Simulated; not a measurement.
# AgHg2Ti, a composed functional +U: a self-consistent calculation at fixed positions

Program: an electronic-structure code (development build), plane waves with its own PAW datasets. The cell matches entry 1509376 of the Crystallography Open Database, at 0.994 times its volume per atom.

## Input

Lengths are in Å, energies in eV and positions fractional. Keys for the starting density, mixing and convergence are left out.

```yaml
crystal:
  lattice:
    - [4.141317, 0.0, 0.0]
    - [0.0, 4.141317, 0.0]
    - [0.0, 0.0, 4.051505]
  atoms:
    - { symbol: Ag, position: [0.0, 0.0, 0.0] }
    - { symbol: Hg, position: [0.0, 0.5, 0.5] }
    - { symbol: Hg, position: [0.5, 0.0, 0.5] }
    - { symbol: Ti, position: [0.5, 0.5, 0.0] }
kpoints:
  mp_grid: { grid: [4, 4, 5], shift: [0.0, 0.0, 0.0] }
magnetization:
  spin_polarized: false
scf:
  occupations: { method: cold, width: 0.08 }
  lower_state_search: "off"
hamiltonian:
  pseudopotentials: { kind: paw }
  xc: { exchange: { pbe: 0.37, b88: 0.63 }, correlation: pbesol }
  hubbard:
    projectors: all-electron-ortho-atomic
    sites: [{ species: Ti, l: d, u_eff: 3.59 }]
basis:
  ecutwfc: 420
```

## Result

- Free energy: -37825.1665 eV per cell, -9456.2916 eV per atom (its zero depends on the PAW datasets)
- Energy extrapolated to zero smearing: -37825.1657 eV per cell
- Valence electrons: 71
- k-points at the start of the run: 18
- Spin: not polarised

Electrons near each atom are the smooth valence density's integral over a sphere (radii in Å: Ag 1.40, Hg 1.40, Ti 1.40). The spheres may overlap, only waves up to 11 Å⁻¹ are summed, and the values aren't ionic charges.

| Atom | Electrons |
|---|---|
| Ag 1 | 18.27 |
| Hg 2 | 18.85 |
| Hg 3 | 18.85 |
| Ti 4 | 10.78 |

Eigenvalues of the Hubbard occupation matrices (for one spin):

- Ti 4 3d: 0.10 0.13 0.14 0.58 0.58

Long-wave Fourier components of the smooth valence density, as its integral over the cell times exp(-iG·r), in electrons:

| h k l | d, Å | Re | Im |
|---|---|---|---|
| 0 1 0 | 4.141 | 6.17 | 0.00 |
| 1 0 0 | 4.141 | 6.17 | 0.00 |
| 0 0 1 | 4.051 | -6.68 | 0.00 |
| 1 1 0 | 2.928 | -4.92 | 0.00 |
| 1 -1 0 | 2.928 | -4.92 | 0.00 |
| 0 1 1 | 2.896 | 5.28 | 0.00 |
| 0 1 -1 | 2.896 | 5.28 | 0.00 |
| 1 0 1 | 2.896 | 5.28 | 0.00 |
| 1 0 -1 | 2.896 | 5.28 | 0.00 |
| 1 1 1 | 2.373 | 35.8 | 0.00 |
| 1 1 -1 | 2.373 | 35.8 | 0.00 |
| 1 -1 1 | 2.373 | 35.8 | 0.00 |
| 1 -1 -1 | 2.373 | 35.8 | 0.00 |
| 0 2 0 | 2.071 | 30.1 | 0.00 |

A later search on this cell and these settings reached a lower state, so the state above isn't the ground state.
